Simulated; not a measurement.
# K2NaAlP6, r2SCAN: a self-consistent calculation at fixed positions

Program: an electronic-structure code (development build), plane waves with its own PAW datasets. The cell is a known structure type with other elements put in, then strained and with its atoms displaced. It was generated, and needn't be a real material.

## Input

Lengths are in Å, energies in eV and positions fractional. Keys for the starting density, mixing and convergence are left out.

```yaml
crystal:
  lattice:
    - [-0.005948, 4.296545, 4.282206]
    - [4.277409, 0.009841, 4.266417]
    - [4.282111, 4.285459, 0.005138]
  atoms:
    - { symbol: K, position: [0.26446, 0.242831, 0.259687] }
    - { symbol: K, position: [0.714862, 0.764066, 0.769724] }
    - { symbol: Na, position: [0.518667, 0.494762, 0.529521] }
    - { symbol: Al, position: [0.011574, 0.994761, 0.985805] }
    - { symbol: P, position: [0.7591, 0.230379, 0.269321] }
    - { symbol: P, position: [0.218688, 0.79194, 0.219288] }
    - { symbol: P, position: [0.211052, 0.784895, 0.776858] }
    - { symbol: P, position: [0.799662, 0.168973, 0.780472] }
    - { symbol: P, position: [0.243071, 0.229277, 0.736071] }
    - { symbol: P, position: [0.782802, 0.778254, 0.199936] }
kpoints:
  mp_grid: { grid: [4, 4, 4], shift: [0.0, 0.0, 0.0] }
magnetization:
  spin_polarized: false
scf:
  occupations: { method: fermi_dirac }
  lower_state_search: "off"
hamiltonian:
  pseudopotentials: { kind: paw }
  xc: r2scan
basis:
  ecutwfc: 500
```

## Result

- Free energy: -9651.4791 eV per cell, -965.1479 eV per atom (its zero depends on the PAW datasets)
- Energy extrapolated to zero smearing: -9651.4047 eV per cell
- Valence electrons: 60
- k-points at the start of the run: 36
- Spin: not polarised

Electrons near each atom are the smooth valence density's integral over a sphere (radii in Å: K 1.40, Na 1.40, Al 1.40, P 1.39). The spheres may overlap, only waves up to 11 Å⁻¹ are summed, and the values aren't ionic charges.

| Atom | Electrons |
|---|---|
| K 1 | 8.06 |
| K 2 | 8.09 |
| Na 3 | 9.32 |
| Al 4 | 5.82 |
| P 5 | 4.49 |
| P 6 | 4.70 |
| P 7 | 4.97 |
| P 8 | 4.98 |
| P 9 | 4.67 |
| P 10 | 4.82 |

Long-wave Fourier components of the smooth valence density, as its integral over the cell times exp(-iG·r), in electrons:

| h k l | d, Å | Re | Im |
|---|---|---|---|
| 1 0 0 | 4.955 | -4.58 | 0.55 |
| 1 1 1 | 4.946 | -3.17 | 2.17 |
| 0 0 1 | 4.938 | -3.26 | 1.69 |
| 0 1 0 | 4.931 | -0.31 | 0.01 |
| 1 0 1 | 4.286 | 2.43 | -1.12 |
| 0 1 1 | 4.283 | 2.14 | 3.49 |
| 1 1 0 | 4.272 | 2.32 | 0.02 |
| 2 1 1 | 3.033 | 13.6 | -2.46 |
| 1 -1 0 | 3.030 | 14.5 | -0.44 |
| 1 1 2 | 3.029 | 13.3 | -2.50 |
| 1 0 -1 | 3.028 | 14.0 | 1.79 |
| 1 2 1 | 3.021 | 13.8 | -1.21 |
| 0 1 -1 | 3.018 | 14.4 | 2.85 |
| 2 0 1 | 2.588 | -3.54 | 2.76 |

This state isn't known to be the ground state.
